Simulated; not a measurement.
# TeP2, PBE: a self-consistent calculation at fixed positions

Program: an electronic-structure code (development build), plane waves with its own PAW datasets. The cell is a known structure type with other elements put in, at an estimated volume. It was generated, and needn't be a real material.

## Input

Lengths are in Å, energies in eV and positions fractional. Keys for the starting density, mixing and convergence are left out.

```yaml
crystal:
  lattice:
    - [0.0, 3.132684, 3.132684]
    - [3.132684, 0.0, 3.132684]
    - [3.132684, 3.132684, 0.0]
  atoms:
    - { symbol: Te, position: [0.0, 0.0, 0.0] }
    - { symbol: P, position: [0.25, 0.25, 0.25] }
    - { symbol: P, position: [0.75, 0.75, 0.75] }
kpoints:
  mp_grid: { grid: [5, 5, 5], shift: [0.0, 0.0, 0.0] }
magnetization:
  spin_polarized: false
scf:
  occupations: { method: fermi_dirac }
  lower_state_search: "off"
hamiltonian:
  pseudopotentials: { kind: paw }
  xc: pbe
basis:
  ecutwfc: 420
```

## Result

- Free energy: -8488.3969 eV per cell, -2829.4656 eV per atom (its zero depends on the PAW datasets)
- Energy extrapolated to zero smearing: -8488.3623 eV per cell
- Valence electrons: 26
- k-points at the start of the run: 10
- Spin: not polarised

Electrons near each atom are the smooth valence density's integral over a sphere (radii in Å: Te 1.40, P 1.39). The spheres may overlap, only waves up to 11 Å⁻¹ are summed, and the values aren't ionic charges.

| Atom | Electrons |
|---|---|
| Te 1 | 14.11 |
| P 2 | 4.36 |
| P 3 | 4.36 |

Long-wave Fourier components of the smooth valence density, as its integral over the cell times exp(-iG·r), in electrons:

| h k l | d, Å | Re | Im |
|---|---|---|---|
| 0 0 1 | 3.617 | 10.7 | 0.00 |
| 0 1 0 | 3.617 | 10.7 | 0.00 |
| 1 0 0 | 3.617 | 10.7 | 0.00 |
| 1 1 1 | 3.617 | 10.7 | 0.00 |
| 0 1 1 | 3.133 | 5.85 | 0.00 |
| 1 0 1 | 3.133 | 5.85 | 0.00 |
| 1 1 0 | 3.133 | 5.85 | 0.00 |
| 0 1 -1 | 2.215 | 8.06 | 0.00 |
| 1 0 -1 | 2.215 | 8.06 | 0.00 |
| 1 1 2 | 2.215 | 8.06 | 0.00 |
| 1 2 1 | 2.215 | 8.06 | 0.00 |
| 1 -1 0 | 2.215 | 8.06 | 0.00 |
| 2 1 1 | 2.215 | 8.06 | 0.00 |
| 0 1 2 | 1.889 | 5.49 | 0.00 |

This state isn't known to be the ground state.
